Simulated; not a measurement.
# Co3Gd6Si4, a composed functional: a self-consistent calculation at fixed positions

Program: an electronic-structure code (development build), plane waves with its own PAW datasets. The system is an isolated atom, molecule or cluster in a periodic box.

## Input

Lengths are in Å, energies in eV and positions fractional. Keys for the starting density, mixing and convergence are left out.

```yaml
crystal:
  lattice:
    - [13.912366, 0.0, 0.0]
    - [0.0, 13.912366, 0.0]
    - [0.0, 0.0, 13.912366]
  atoms:
    - { symbol: Co, position: [0.5, 0.5, 0.5] }
    - { symbol: Gd, position: [0.346534717, 0.647710399, 0.468488346] }
    - { symbol: Gd, position: [0.60177448, 0.5, 0.685257523] }
    - { symbol: Co, position: [0.448309197, 0.352289601, 0.65374587] }
    - { symbol: Si, position: [0.415051788, 0.5, 0.342316736] }
    - { symbol: Gd, position: [0.721347193, 0.5, 0.468488346] }
    - { symbol: Gd, position: [0.565411531, 0.352289601, 0.330060815] }
    - { symbol: Gd, position: [0.346534717, 0.352289601, 0.468488346] }
    - { symbol: Si, position: [0.571388044, 0.352289601, 0.536186528] }
    - { symbol: Gd, position: [0.565411531, 0.647710399, 0.330060815] }
    - { symbol: Si, position: [0.376921153, 0.5, 0.617559342] }
    - { symbol: Si, position: [0.571388044, 0.647710399, 0.536186528] }
    - { symbol: Co, position: [0.448309197, 0.647710399, 0.65374587] }
kpoints:
  mp_grid: { grid: [1, 1, 1], shift: [0.0, 0.0, 0.0] }
magnetization:
  spin_polarized: false
scf:
  occupations: { method: fermi_dirac }
hamiltonian:
  pseudopotentials: { kind: paw }
  xc: { exchange: r2scan, correlation: pbe }
basis:
  ecutwfc: 500
```

## Result

- Free energy: -73960.2348 eV per cell, -5689.2488 eV per atom (its zero depends on the PAW datasets)
- Energy extrapolated to zero smearing: -73959.7553 eV per cell
- Valence electrons: 175
- k-points at the start of the run: 1 (the crystal's symmetry wasn't imposed)
- Spin: not polarised

Electrons near each atom are the smooth valence density's integral over a sphere (radii in Å: Co 1.39, Gd 1.40, Si 1.40). The spheres may overlap, only waves up to 11 Å⁻¹ are summed, and the values aren't ionic charges.

| Atom | Electrons |
|---|---|
| Co 1 | 16.94 |
| Gd 2 | 15.87 |
| Gd 3 | 15.87 |
| Co 4 | 16.42 |
| Si 5 | 3.28 |
| Gd 6 | 15.84 |
| Gd 7 | 15.86 |
| Gd 8 | 15.87 |
| Si 9 | 3.34 |
| Gd 10 | 15.86 |
| Si 11 | 3.38 |
| Si 12 | 3.34 |
| Co 13 | 16.42 |

Long-wave Fourier components of the smooth valence density, as its integral over the cell times exp(-iG·r), in electrons:

| h k l | d, Å | Re | Im |
|---|---|---|---|
| 0 0 1 | 13.912 | -123 | 4.12 |
| 0 1 0 | 13.912 | -126 | 0.00 |
| 1 0 0 | 13.912 | -131 | 0.84 |
| 0 1 1 | 9.838 | 89.5 | -6.76 |
| 0 1 -1 | 9.838 | 89.5 | 6.76 |
| 1 0 1 | 9.838 | 95.4 | -1.72 |
| 1 0 -1 | 9.838 | 78.5 | 13.1 |
| 1 1 0 | 9.838 | 91.7 | -8.95 |
| 1 -1 0 | 9.838 | 91.7 | -8.94 |
| 1 1 1 | 8.032 | -64.7 | 11.6 |
| 1 1 -1 | 8.032 | -58.9 | -5.38 |
| 1 -1 1 | 8.032 | -64.7 | 11.6 |
| 1 -1 -1 | 8.032 | -58.9 | -5.39 |
| 0 0 2 | 6.956 | 25.6 | 0.06 |

This state isn't known to be the ground state.
